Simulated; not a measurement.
# F6KCs2Pb, PBE: a self-consistent calculation at fixed positions

Program: an electronic-structure code (development build), plane waves with its own PAW datasets. The cell is a known structure type with other elements put in, then strained and with its atoms displaced. It was generated, and needn't be a real material.

## Input

Lengths are in Å, energies in eV and positions fractional. Keys for the starting density, mixing and convergence are left out.

```yaml
crystal:
  lattice:
    - [0.063441, 4.68172, 4.757914]
    - [4.626331, 0.010378, 4.810977]
    - [4.54893, 4.657382, 0.087779]
  atoms:
    - { symbol: F, position: [0.769987, 0.232128, 0.233861] }
    - { symbol: F, position: [0.222876, 0.770968, 0.236912] }
    - { symbol: F, position: [0.232745, 0.762951, 0.768549] }
    - { symbol: F, position: [0.770757, 0.237383, 0.758563] }
    - { symbol: F, position: [0.226745, 0.234877, 0.768204] }
    - { symbol: F, position: [0.766778, 0.757289, 0.232782] }
    - { symbol: K, position: [0.491673, 0.502704, 0.503186] }
    - { symbol: Cs, position: [0.243892, 0.249732, 0.257099] }
    - { symbol: Cs, position: [0.740138, 0.75307, 0.753182] }
    - { symbol: Pb, position: [0.996832, 0.99892, 0.008622] }
kpoints:
  mp_grid: { grid: [4, 4, 4], shift: [0.5, 0.5, 0.5] }
magnetization:
  spin_polarized: false
scf:
  occupations: { method: fermi_dirac, width: 0.0259 }
  lower_state_search: "off"
hamiltonian:
  pseudopotentials: { kind: paw }
  xc: pbe
basis:
  ecutwfc: 420
```

## Result

- Free energy: -29643.7513 eV per cell, -2964.3751 eV per atom (its zero depends on the PAW datasets)
- Energy extrapolated to zero smearing: -29643.7410 eV per cell
- Valence electrons: 83
- k-points at the start of the run: 32
- Spin: not polarised

Electrons near each atom are the smooth valence density's integral over a sphere (radii in Å: F 0.96, K 1.40, Cs 1.40, Pb 1.40). The spheres may overlap, only waves up to 11 Å⁻¹ are summed, and the values aren't ionic charges.

| Atom | Electrons |
|---|---|
| F 1 | 6.71 |
| F 2 | 6.70 |
| F 3 | 6.69 |
| F 4 | 6.68 |
| F 5 | 6.68 |
| F 6 | 6.68 |
| K 7 | 7.96 |
| Cs 8 | 6.69 |
| Cs 9 | 6.69 |
| Pb 10 | 12.14 |

Long-wave Fourier components of the smooth valence density, as its integral over the cell times exp(-iG·r), in electrons:

| h k l | d, Å | Re | Im |
|---|---|---|---|
| 1 1 1 | 5.433 | 7.70 | -0.30 |
| 0 1 0 | 5.418 | 7.48 | 0.20 |
| 1 0 0 | 5.335 | 8.77 | -0.09 |
| 0 0 1 | 5.298 | 7.34 | -0.41 |
| 1 1 0 | 4.739 | 19.3 | -0.50 |
| 1 0 1 | 4.664 | 19.3 | -0.73 |
| 0 1 1 | 4.554 | 19.3 | -0.25 |
| 2 1 1 | 3.337 | 10.0 | -0.37 |
| 1 2 1 | 3.335 | 9.73 | -1.31 |
| 0 1 -1 | 3.312 | 9.58 | 1.09 |
| 1 -1 0 | 3.264 | 9.62 | 0.60 |
| 1 1 2 | 3.253 | 9.32 | -0.53 |
| 1 0 -1 | 3.235 | 9.36 | 1.36 |
| 2 2 1 | 2.872 | 1.63 | -0.50 |

This state isn't known to be the ground state.
